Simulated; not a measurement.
# EuPtSr3, PBE: a self-consistent calculation at fixed positions

Program: an electronic-structure code (development build), plane waves with its own PAW datasets. The cell is a known structure type with other elements put in, at an estimated volume. It was generated, and needn't be a real material.

## Input

Lengths are in Å, energies in eV and positions fractional. Keys for the starting density, mixing and convergence are left out.

```yaml
crystal:
  lattice:
    - [0.0, 5.058973, 0.0]
    - [5.058973, 0.0, 0.0]
    - [2.529487, 2.529487, -5.702722]
  atoms:
    - { symbol: Eu, position: [0.0, 0.0, 0.0] }
    - { symbol: Pt, position: [0.64751, 0.64751, 0.70498] }
    - { symbol: Sr, position: [0.4045, 0.4045, 0.191] }
    - { symbol: Sr, position: [0.75688, 0.25688, 0.48624] }
    - { symbol: Sr, position: [0.25688, 0.75688, 0.48624] }
kpoints:
  mp_grid: { grid: [4, 4, 3], shift: [0.5, 0.5, 0.0] }
magnetization:
  spin_polarized: false
scf:
  occupations: { method: gaussian, width: 0.0322 }
  lower_state_search: "off"
hamiltonian:
  pseudopotentials: { kind: paw }
  xc: pbe
basis:
  ecutwfc: 420
```

## Result

- Free energy: -31912.6305 eV per cell, -6382.5261 eV per atom (its zero depends on the PAW datasets)
- Energy extrapolated to zero smearing: -31912.6218 eV per cell
- Valence electrons: 65
- k-points at the start of the run: 16
- Spin: not polarised

Electrons near each atom are the smooth valence density's integral over a sphere (radii in Å: Eu 1.40, Pt 1.40, Sr 1.40). The spheres may overlap, only waves up to 11 Å⁻¹ are summed, and the values aren't ionic charges.

| Atom | Electrons |
|---|---|
| Eu 1 | 14.71 |
| Pt 2 | 17.05 |
| Sr 3 | 8.33 |
| Sr 4 | 8.31 |
| Sr 5 | 8.31 |

Long-wave Fourier components of the smooth valence density, as its integral over the cell times exp(-iG·r), in electrons:

| h k l | d, Å | Re | Im |
|---|---|---|---|
| 0 0 1 | 5.703 | -2.92 | 6.51 |
| 0 1 0 | 4.625 | -1.51 | 7.77 |
| 1 0 0 | 4.625 | -1.51 | 7.77 |
| 0 1 1 | 4.625 | -1.51 | -7.78 |
| 1 0 1 | 4.625 | -1.51 | -7.78 |
| 1 -1 0 | 3.577 | 18.0 | 0.00 |
| 1 1 1 | 3.577 | 18.0 | 0.00 |
| 0 1 2 | 3.039 | 21.0 | 0.60 |
| 0 1 -1 | 3.039 | 21.0 | -0.60 |
| 1 0 2 | 3.039 | 21.0 | 0.60 |
| 1 0 -1 | 3.039 | 21.0 | -0.60 |
| 1 1 0 | 3.030 | 17.5 | -7.04 |
| 1 -1 1 | 3.030 | 17.5 | 7.05 |
| 1 -1 -1 | 3.030 | 17.5 | -7.05 |

A later search on this cell and these settings reached a state 3.3 meV per atom lower, so the state above isn't the ground state.
